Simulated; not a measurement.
# F4I, PBE: a self-consistent calculation at fixed positions

Program: an electronic-structure code (development build), plane waves with its own PAW datasets. The system is an isolated atom, molecule or cluster in a periodic box.

## Input

Lengths are in Å, energies in eV and positions fractional. Keys for the starting density, mixing and convergence are left out.

```yaml
crystal:
  lattice:
    - [13.254992, 0.0, 0.0]
    - [0.0, 11.585324, 0.0]
    - [0.0, 0.0, 13.322892]
  atoms:
    - { symbol: F, position: [0.379915951, 0.434669148, 0.506003454] }
    - { symbol: F, position: [0.526471816, 0.438252225, 0.377979697] }
    - { symbol: F, position: [0.476610219, 0.56115086, 0.622020303] }
    - { symbol: F, position: [0.620084049, 0.565330852, 0.49158082] }
    - { symbol: I, position: [0.499958531, 0.502965409, 0.497925812] }
kpoints:
  mp_grid: { grid: [1, 1, 1], shift: [0.0, 0.0, 0.0] }
magnetization:
  spin_polarized: false
scf:
  occupations: { method: gaussian, width: 0.0108 }
  lower_state_search: "off"
hamiltonian:
  pseudopotentials: { kind: paw }
  xc: pbe
total_charge: 1
basis:
  ecutwfc: 420
```

## Result

- Free energy: -10731.0300 eV per cell, -2146.2060 eV per atom (its zero depends on the PAW datasets)
- Energy extrapolated to zero smearing: -10731.0300 eV per cell
- Valence electrons: 44
- k-points at the start of the run: 1
- Spin: not polarised

Electrons near each atom are the smooth valence density's integral over a sphere (radii in Å: F 0.96, I 1.40). The spheres may overlap, only waves up to 11 Å⁻¹ are summed, and the values aren't ionic charges.

| Atom | Electrons |
|---|---|
| F 1 | 6.74 |
| F 2 | 6.72 |
| F 3 | 6.71 |
| F 4 | 6.77 |
| I 5 | 16.58 |

Long-wave Fourier components of the smooth valence density, as its integral over the cell times exp(-iG·r), in electrons:

| h k l | d, Å | Re | Im |
|---|---|---|---|
| 0 0 1 | 13.323 | -39.2 | -0.31 |
| 1 0 0 | 13.255 | -39.2 | 0.11 |
| 0 1 0 | 11.585 | -40.7 | 0.27 |
| 1 0 1 | 9.397 | 36.5 | 0.19 |
| 1 0 -1 | 9.397 | 32.7 | -0.33 |
| 0 1 1 | 8.742 | 33.0 | 0.01 |
| 0 1 -1 | 8.742 | 39.7 | -0.55 |
| 1 1 0 | 8.723 | 33.4 | -0.38 |
| 1 -1 0 | 8.723 | 39.3 | 0.17 |
| 1 1 1 | 7.298 | -27.5 | 0.08 |
| 1 1 -1 | 7.298 | -30.7 | 0.59 |
| 1 -1 1 | 7.298 | -40.4 | -0.43 |
| 1 -1 -1 | 7.298 | -30.3 | 0.02 |
| 0 0 2 | 6.661 | 27.9 | 0.59 |

This state isn't known to be the ground state.
